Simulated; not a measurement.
# PtRb2Br6, BLYP: a self-consistent calculation at fixed positions

Program: an electronic-structure code (development build), plane waves with its own PAW datasets. The cell is a known structure type with other elements put in, at an estimated volume. It was generated, and needn't be a real material.

## Input

Lengths are in Å, energies in eV and positions fractional. Keys for the starting density, mixing and convergence are left out.

```yaml
crystal:
  lattice:
    - [0.0, 4.993138, 4.993138]
    - [4.993138, 0.0, 4.993138]
    - [4.993138, 4.993138, 0.0]
  atoms:
    - { symbol: Pt, position: [0.0, 0.0, 0.0] }
    - { symbol: Rb, position: [0.25, 0.25, 0.25] }
    - { symbol: Rb, position: [0.75, 0.75, 0.75] }
    - { symbol: Br, position: [0.75, 0.25, 0.25] }
    - { symbol: Br, position: [0.25, 0.75, 0.25] }
    - { symbol: Br, position: [0.25, 0.75, 0.75] }
    - { symbol: Br, position: [0.75, 0.25, 0.75] }
    - { symbol: Br, position: [0.25, 0.25, 0.75] }
    - { symbol: Br, position: [0.75, 0.75, 0.25] }
kpoints:
  mp_grid: { grid: [3, 3, 3], shift: [0.0, 0.0, 0.0] }
magnetization:
  spin_polarized: false
scf:
  occupations: { method: fermi_dirac, width: 0.0151 }
  lower_state_search: "off"
hamiltonian:
  pseudopotentials: { kind: paw }
  xc: blyp
basis:
  ecutwfc: 420
```

## Result

- Free energy: -35885.3528 eV per cell, -3987.2614 eV per atom (its zero depends on the PAW datasets)
- Energy extrapolated to zero smearing: -35885.3528 eV per cell
- Valence electrons: 78
- k-points at the start of the run: 4
- Spin: not polarised

Electrons near each atom are the smooth valence density's integral over a sphere (radii in Å: Pt 1.40, Rb 1.40, Br 1.40). The spheres may overlap, only waves up to 11 Å⁻¹ are summed, and the values aren't ionic charges.

| Atom | Electrons |
|---|---|
| Pt 1 | 17.01 |
| Rb 2 | 7.47 |
| Rb 3 | 7.47 |
| Br 4 | 6.12 |
| Br 5 | 6.12 |
| Br 6 | 6.12 |
| Br 7 | 6.12 |
| Br 8 | 6.12 |
| Br 9 | 6.12 |

Long-wave Fourier components of the smooth valence density, as its integral over the cell times exp(-iG·r), in electrons:

| h k l | d, Å | Re | Im |
|---|---|---|---|
| 0 0 1 | 5.766 | 15.4 | 0.00 |
| 0 1 0 | 5.766 | 15.4 | 0.00 |
| 1 0 0 | 5.766 | 15.4 | 0.00 |
| 1 1 1 | 5.766 | 15.4 | 0.00 |
| 0 1 1 | 4.993 | 11.7 | 0.00 |
| 1 0 1 | 4.993 | 11.7 | 0.00 |
| 1 1 0 | 4.993 | 11.7 | 0.00 |
| 0 1 -1 | 3.531 | 14.6 | 0.00 |
| 1 0 -1 | 3.531 | 14.6 | 0.00 |
| 1 1 2 | 3.531 | 14.6 | 0.00 |
| 1 2 1 | 3.531 | 14.6 | 0.00 |
| 1 -1 0 | 3.531 | 14.6 | 0.00 |
| 2 1 1 | 3.531 | 14.6 | 0.00 |
| 0 1 2 | 3.011 | 10.9 | 0.00 |

This state isn't known to be the ground state.
